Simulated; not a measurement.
# Zn11AuSm, a composed functional: a self-consistent calculation at fixed positions

Program: an electronic-structure code (development build), plane waves with its own PAW datasets. The cell is a crystal's, with a point defect. It was generated, and needn't be a real material.

## Input

Lengths are in Å, energies in eV and positions fractional. Keys for the starting density, mixing and convergence are left out.

```yaml
crystal:
  lattice:
    - [0.203321, 0.014554, 5.095742]
    - [4.517634, -4.351716, 2.709436]
    - [4.445912, 4.483316, -2.361392]
  atoms:
    - { symbol: Zn, position: [0.003191, 0.338398, 0.341533] }
    - { symbol: Zn, position: [0.336823, 0.648411, 0.343937] }
    - { symbol: Zn, position: [0.987251, 0.63953, 0.650907] }
    - { symbol: Zn, position: [0.658529, 0.337302, 0.651899] }
    - { symbol: Zn, position: [0.4901, 0.80004, 0.77681] }
    - { symbol: Zn, position: [0.262784, 0.213504, 0.79529] }
    - { symbol: Zn, position: [0.522647, 0.196834, 0.196615] }
    - { symbol: Zn, position: [0.706411, 0.781403, 0.186415] }
    - { symbol: Zn, position: [0.466733, 0.020636, 0.486656] }
    - { symbol: Zn, position: [0.486698, 0.522422, 0.014185] }
    - { symbol: Zn, position: [0.02582, 0.993325, 0.483895] }
    - { symbol: Au, position: [0.982021, 0.499269, 0.98758] }
    - { symbol: Sm, position: [0.011878, 0.007837, 0.99987] }
kpoints:
  mp_grid: { grid: [4, 3, 3], shift: [0.5, 0.0, 0.5] }
magnetization:
  spin_polarized: false
scf:
  occupations: { method: fermi_dirac, width: 0.0605 }
  lower_state_search: standard
hamiltonian:
  pseudopotentials: { kind: paw }
  xc: { exchange: r2scan, correlation: pbe }
basis:
  ecutwfc: 500
```

## Result

- Free energy: -57991.3326 eV per cell, -4460.8717 eV per atom (its zero depends on the PAW datasets)
- Energy extrapolated to zero smearing: -57991.2860 eV per cell
- Valence electrons: 167
- k-points at the start of the run: 18
- Spin: not polarised

Electrons near each atom are the smooth valence density's integral over a sphere (radii in Å: Zn 1.40, Au 1.40, Sm 1.40). The spheres may overlap, only waves up to 11 Å⁻¹ are summed, and the values aren't ionic charges.

| Atom | Electrons |
|---|---|
| Zn 1 | 11.35 |
| Zn 2 | 11.28 |
| Zn 3 | 11.23 |
| Zn 4 | 11.24 |
| Zn 5 | 11.52 |
| Zn 6 | 11.57 |
| Zn 7 | 11.49 |
| Zn 8 | 11.55 |
| Zn 9 | 11.53 |
| Zn 10 | 11.60 |
| Zn 11 | 11.57 |
| Au 12 | 18.26 |
| Sm 13 | 13.78 |

Long-wave Fourier components of the smooth valence density, as its integral over the cell times exp(-iG·r), in electrons:

| h k l | d, Å | Re | Im |
|---|---|---|---|
| 0 0 1 | 6.382 | 7.62 | -1.26 |
| 0 1 0 | 6.198 | -5.74 | -1.46 |
| 1 1 0 | 4.576 | -10.2 | -8.08 |
| 0 1 1 | 4.470 | -16.8 | -0.07 |
| 0 1 -1 | 4.423 | -17.5 | 3.68 |
| 1 0 0 | 4.415 | 2.62 | -2.83 |
| 1 1 -1 | 4.401 | -12.4 | 3.24 |
| 1 0 -1 | 4.277 | -0.18 | 1.81 |
| 1 1 1 | 3.280 | 1.39 | -4.73 |
| 1 2 0 | 3.223 | 8.65 | -1.33 |
| 1 0 1 | 3.210 | 7.14 | 6.28 |
| 0 0 2 | 3.191 | 5.98 | -0.99 |
| 1 2 -1 | 3.151 | 5.03 | -0.29 |
| 0 2 0 | 3.099 | 4.83 | -6.79 |

This state isn't known to be the ground state.
